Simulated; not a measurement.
# Cl8Ga4, PBE: a self-consistent calculation at fixed positions

Program: an electronic-structure code (development build), plane waves with its own PAW datasets. The cell is a slab in vacuum. It was generated, and needn't be a real material.

## Input

Lengths are in Å, energies in eV and positions fractional. Keys for the starting density, mixing and convergence are left out.

```yaml
crystal:
  lattice:
    - [4.430233, 0.0, 0.0]
    - [0.014931, 12.077187, 0.0]
    - [0.0, 0.0, 14.37954]
  atoms:
    - { symbol: Cl, position: [0.251194, 0.499916, 0.319956] }
    - { symbol: Cl, position: [0.683173, 0.073555, 0.065686] }
    - { symbol: Cl, position: [0.24175, 0.602042, 0.041705] }
    - { symbol: Cl, position: [0.780015, 0.977196, 0.352752] }
    - { symbol: Cl, position: [0.209497, 0.911061, 0.195531] }
    - { symbol: Cl, position: [0.673543, 0.686558, 0.215407] }
    - { symbol: Cl, position: [0.350124, 0.316486, 0.097507] }
    - { symbol: Cl, position: [0.768454, 0.272415, 0.277879] }
    - { symbol: Ga, position: [0.27318, 0.698288, 0.36254] }
    - { symbol: Ga, position: [0.782759, 0.863919, 0.063709] }
    - { symbol: Ga, position: [0.281787, 0.121794, 0.248377] }
    - { symbol: Ga, position: [0.781199, 0.461058, 0.113154] }
kpoints:
  mp_grid: { grid: [4, 2, 1], shift: [0.0, 0.5, 0.0] }
magnetization:
  spin_polarized: false
scf:
  occupations: { method: fermi_dirac }
  lower_state_search: "off"
hamiltonian:
  pseudopotentials: { kind: paw }
  xc: pbe
basis:
  ecutwfc: 420
```

## Result

- Free energy: -23771.6455 eV per cell, -1980.9705 eV per atom (its zero depends on the PAW datasets)
- Energy extrapolated to zero smearing: -23771.4242 eV per cell
- Valence electrons: 108
- k-points at the start of the run: 4
- Spin: not polarised

Electrons near each atom are the smooth valence density's integral over a sphere (radii in Å: Cl 1.28, Ga 1.40). The spheres may overlap, only waves up to 11 Å⁻¹ are summed, and the values aren't ionic charges.

| Atom | Electrons |
|---|---|
| Cl 1 | 6.10 |
| Cl 2 | 6.08 |
| Cl 3 | 6.04 |
| Cl 4 | 6.01 |
| Cl 5 | 6.07 |
| Cl 6 | 6.06 |
| Cl 7 | 6.06 |
| Cl 8 | 6.01 |
| Ga 9 | 11.48 |
| Ga 10 | 11.44 |
| Ga 11 | 11.28 |
| Ga 12 | 11.30 |

Long-wave Fourier components of the smooth valence density, as its integral over the cell times exp(-iG·r), in electrons:

| h k l | d, Å | Re | Im |
|---|---|---|---|
| 0 0 1 | 14.380 | 27.1 | -75.3 |
| 0 1 0 | 12.077 | 1.09 | 8.47 |
| 0 1 1 | 9.248 | 1.52 | -3.85 |
| 0 1 -1 | 9.248 | -2.53 | -0.28 |
| 0 0 2 | 7.190 | -13.9 | -15.8 |
| 0 1 2 | 6.178 | -11.3 | 10.0 |
| 0 1 -2 | 6.178 | 2.96 | 7.99 |
| 0 2 0 | 6.039 | 5.68 | -3.36 |
| 0 2 1 | 5.568 | 2.92 | 9.95 |
| 0 2 -1 | 5.568 | 14.2 | 13.6 |
| 0 0 3 | 4.793 | 16.3 | -17.1 |
| 0 2 2 | 4.624 | 21.3 | 2.70 |
| 0 2 -2 | 4.624 | -11.1 | 20.8 |
| 0 1 3 | 4.455 | 13.6 | 17.6 |

This state isn't known to be the ground state.
